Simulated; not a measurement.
# Se4Nb2Pd2, LDA +U: a self-consistent calculation at fixed positions

Program: an electronic-structure code (development build), plane waves with its own PAW datasets. The cell is a known structure type with other elements put in, at an estimated volume. It was generated, and needn't be a real material.

## Input

Lengths are in Å, energies in eV and positions fractional. Keys for the starting density, mixing and convergence are left out.

```yaml
crystal:
  lattice:
    - [1.680267, 2.910304, 0.0]
    - [-1.680267, 2.910304, 0.0]
    - [0.0, 0.0, 14.855574]
  atoms:
    - { symbol: Se, position: [0.3333, 0.3334, 0.141] }
    - { symbol: Se, position: [0.6666, 0.6667, 0.641] }
    - { symbol: Se, position: [0.3333, 0.3334, 0.359] }
    - { symbol: Se, position: [0.6667, 0.6667, 0.859] }
    - { symbol: Nb, position: [0.0, 0.0, 0.25] }
    - { symbol: Nb, position: [0.0, 0.0, 0.75] }
    - { symbol: Pd, position: [0.0, 0.0, 0.0] }
    - { symbol: Pd, position: [0.0, 0.0, 0.5] }
kpoints:
  mp_grid: { grid: [6, 6, 2], shift: [0.0, 0.0, 0.5] }
magnetization:
  spin_polarized: true
scf:
  occupations: { method: fermi_dirac }
hamiltonian:
  pseudopotentials: { kind: paw }
  xc: lda
  hubbard:
    projectors: all-electron-ortho-atomic
    sites:
      - { species: Nb, l: d, u_eff: 3.6 }
      - { species: Pd, l: d, u_eff: 2.5 }
    double_counting: amf
basis:
  ecutwfc: 420
```

## Result

- Free energy: -44111.0347 eV per cell, -5513.8793 eV per atom (its zero depends on the PAW datasets)
- Energy extrapolated to zero smearing: -44110.9267 eV per cell
- Valence electrons: 126
- k-points at the start of the run: 21
- Spin: collinear, with every site's spin moment under 0.01 μB

Electrons near each atom are the smooth valence density's integral over a sphere (radii in Å: Se 1.40, Nb 1.40, Pd 1.40). The spheres may overlap, only waves up to 11 Å⁻¹ are summed, and the values aren't ionic charges.

| Atom | Electrons |
|---|---|
| Se 1 | 15.30 |
| Se 2 | 15.30 |
| Se 3 | 15.30 |
| Se 4 | 15.30 |
| Nb 5 | 11.70 |
| Nb 6 | 11.70 |
| Pd 7 | 17.01 |
| Pd 8 | 17.01 |

Long-wave Fourier components of the smooth valence density, as its integral over the cell times exp(-iG·r), in electrons:

| h k l | d, Å | Re | Im |
|---|---|---|---|
| 0 0 2 | 7.428 | -1.57 | 0.00 |
| 0 0 4 | 3.714 | -1.50 | 0.00 |
| 0 1 0 | 2.910 | 14.5 | 0.01 |
| 1 1 0 | 2.910 | 14.5 | 0.00 |
| 1 0 0 | 2.910 | 14.5 | 0.00 |
| 0 1 1 | 2.856 | -28.2 | 0.01 |
| 0 1 -1 | 2.856 | 28.2 | -0.01 |
| 1 1 1 | 2.856 | 28.2 | 0.00 |
| 1 1 -1 | 2.856 | -28.2 | 0.01 |
| 1 0 1 | 2.856 | -28.2 | 0.00 |
| 1 0 -1 | 2.856 | 28.2 | 0.01 |
| 0 1 2 | 2.710 | 13.4 | 0.00 |
| 0 1 -2 | 2.710 | 13.4 | 0.00 |
| 1 1 2 | 2.710 | 13.4 | -0.01 |

This state isn't known to be the ground state.
